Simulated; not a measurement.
# Tl8H4, r2SCAN: a self-consistent calculation at fixed positions

Program: an electronic-structure code (development build), plane waves with its own PAW datasets. The cell is a known structure type with other elements put in, at an estimated volume. It was generated, and needn't be a real material.

## Input

Lengths are in Å, energies in eV and positions fractional. Keys for the starting density, mixing and convergence are left out.

```yaml
crystal:
  lattice:
    - [7.203413, 0.0, 0.0]
    - [0.0, 4.313692, 0.0]
    - [0.0, 0.0, 8.633476]
  atoms:
    - { symbol: Tl, position: [0.0284, 0.25, 0.8401] }
    - { symbol: Tl, position: [0.4716, 0.75, 0.3401] }
    - { symbol: Tl, position: [0.5284, 0.25, 0.6599] }
    - { symbol: Tl, position: [0.9716, 0.75, 0.1599] }
    - { symbol: H, position: [0.2447, 0.25, 0.1149] }
    - { symbol: H, position: [0.2553, 0.75, 0.6149] }
    - { symbol: H, position: [0.7447, 0.25, 0.3851] }
    - { symbol: H, position: [0.7553, 0.75, 0.8851] }
    - { symbol: Tl, position: [0.1422, 0.25, 0.4272] }
    - { symbol: Tl, position: [0.3578, 0.75, 0.9272] }
    - { symbol: Tl, position: [0.6422, 0.25, 0.0728] }
    - { symbol: Tl, position: [0.8578, 0.75, 0.5728] }
kpoints:
  mp_grid: { grid: [3, 4, 2], shift: [0.5, 0.0, 0.5] }
magnetization:
  spin_polarized: false
scf:
  occupations: { method: fermi_dirac }
  lower_state_search: "off"
hamiltonian:
  pseudopotentials: { kind: paw }
  xc: r2scan
basis:
  ecutwfc: 500
```

## Result

- Free energy: -91727.5146 eV per cell, -7643.9596 eV per atom (its zero depends on the PAW datasets)
- Energy extrapolated to zero smearing: -91727.4334 eV per cell
- Valence electrons: 108
- k-points at the start of the run: 6
- Spin: not polarised

Electrons near each atom are the smooth valence density's integral over a sphere (radii in Å: Tl 1.40, H 0.66). The spheres may overlap, only waves up to 11 Å⁻¹ are summed, and the values aren't ionic charges.

| Atom | Electrons |
|---|---|
| Tl 1 | 11.21 |
| Tl 2 | 11.21 |
| Tl 3 | 11.21 |
| Tl 4 | 11.21 |
| H 5 | 0.54 |
| H 6 | 0.54 |
| H 7 | 0.54 |
| H 8 | 0.54 |
| Tl 9 | 11.23 |
| Tl 10 | 11.23 |
| Tl 11 | 11.23 |
| Tl 12 | 11.23 |

Long-wave Fourier components of the smooth valence density, as its integral over the cell times exp(-iG·r), in electrons:

| h k l | d, Å | Re | Im |
|---|---|---|---|
| 1 0 1 | 5.531 | -1.38 | 0.00 |
| 1 0 -1 | 5.531 | -1.38 | 0.00 |
| 0 0 2 | 4.317 | 7.37 | 0.00 |
| 0 1 1 | 3.859 | 11.6 | 0.00 |
| 0 1 -1 | 3.859 | -11.6 | 0.00 |
| 1 0 2 | 3.703 | 22.7 | 0.00 |
| 1 0 -2 | 3.703 | -22.7 | 0.00 |
| 2 0 0 | 3.602 | 20.3 | 0.00 |
| 1 1 1 | 3.401 | 16.4 | 0.00 |
| 1 1 -1 | 3.401 | 16.4 | 0.00 |
| 1 -1 1 | 3.401 | -16.4 | 0.00 |
| 1 -1 -1 | 3.401 | -16.4 | 0.00 |
| 2 0 1 | 3.324 | -4.31 | 0.00 |
| 2 0 -1 | 3.324 | 4.31 | 0.00 |

This state isn't known to be the ground state.
